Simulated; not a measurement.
# N4Cs4, PBE: a self-consistent calculation at fixed positions

Program: an electronic-structure code (development build), plane waves with its own PAW datasets. The cell is disordered. It was generated, and needn't be a real material.

## Input

Lengths are in Å, energies in eV and positions fractional. Keys for the starting density, mixing and convergence are left out.

```yaml
crystal:
  lattice:
    - [7.556238, 0.93466, -0.829981]
    - [0.36528, 6.616668, 1.01801]
    - [0.638274, 0.614781, 6.790945]
  atoms:
    - { symbol: "N", position: [0.582893, 0.485055, 0.111288] }
    - { symbol: "N", position: [0.385023, 0.405535, 0.324578] }
    - { symbol: "N", position: [0.653991, 0.672935, 0.831555] }
    - { symbol: "N", position: [0.497646, 0.102048, 0.502734] }
    - { symbol: Cs, position: [0.826069, 0.331637, 0.51896] }
    - { symbol: Cs, position: [0.210407, 0.85216, 0.390437] }
    - { symbol: Cs, position: [0.684712, 0.999067, 0.0992] }
    - { symbol: Cs, position: [0.083617, 0.521351, 0.971496] }
kpoints:
  mp_grid: { grid: [3, 3, 3], shift: [0.5, 0.0, 0.5] }
magnetization:
  spin_polarized: false
scf:
  occupations: { method: fermi_dirac }
  lower_state_search: "off"
hamiltonian:
  pseudopotentials: { kind: paw }
  xc: pbe
basis:
  ecutwfc: 420
```

## Result

- Free energy: -24206.2350 eV per cell, -3025.7794 eV per atom (its zero depends on the PAW datasets)
- Energy extrapolated to zero smearing: -24206.1061 eV per cell
- Valence electrons: 56
- k-points at the start of the run: 14
- Spin: not polarised

Electrons near each atom are the smooth valence density's integral over a sphere (radii in Å: N 1.02, Cs 1.40). The spheres may overlap, only waves up to 11 Å⁻¹ are summed, and the values aren't ionic charges.

| Atom | Electrons |
|---|---|
| N 1 | 4.21 |
| N 2 | 4.22 |
| N 3 | 4.22 |
| N 4 | 4.23 |
| Cs 5 | 6.67 |
| Cs 6 | 6.67 |
| Cs 7 | 6.67 |
| Cs 8 | 6.67 |

Long-wave Fourier components of the smooth valence density, as its integral over the cell times exp(-iG·r), in electrons:

| h k l | d, Å | Re | Im |
|---|---|---|---|
| 1 0 0 | 7.555 | -7.29 | 5.71 |
| 0 0 1 | 6.634 | -0.81 | -9.28 |
| 0 1 0 | 6.414 | -6.29 | -1.29 |
| 1 1 0 | 5.340 | 0.94 | 3.02 |
| 0 1 1 | 5.317 | -9.88 | 5.21 |
| 1 0 -1 | 5.100 | 6.22 | 1.00 |
| 1 0 1 | 4.878 | -3.85 | 10.3 |
| 1 1 1 | 4.568 | -0.06 | -2.09 |
| 1 -1 0 | 4.537 | -7.02 | -1.40 |
| 1 -1 -1 | 4.157 | 8.72 | 9.75 |
| 0 1 -1 | 4.128 | -4.00 | 8.71 |
| 1 1 -1 | 3.845 | -12.6 | 10.9 |
| 2 0 0 | 3.778 | -2.34 | -8.48 |
| 2 1 0 | 3.517 | 5.56 | -4.73 |

This state isn't known to be the ground state.
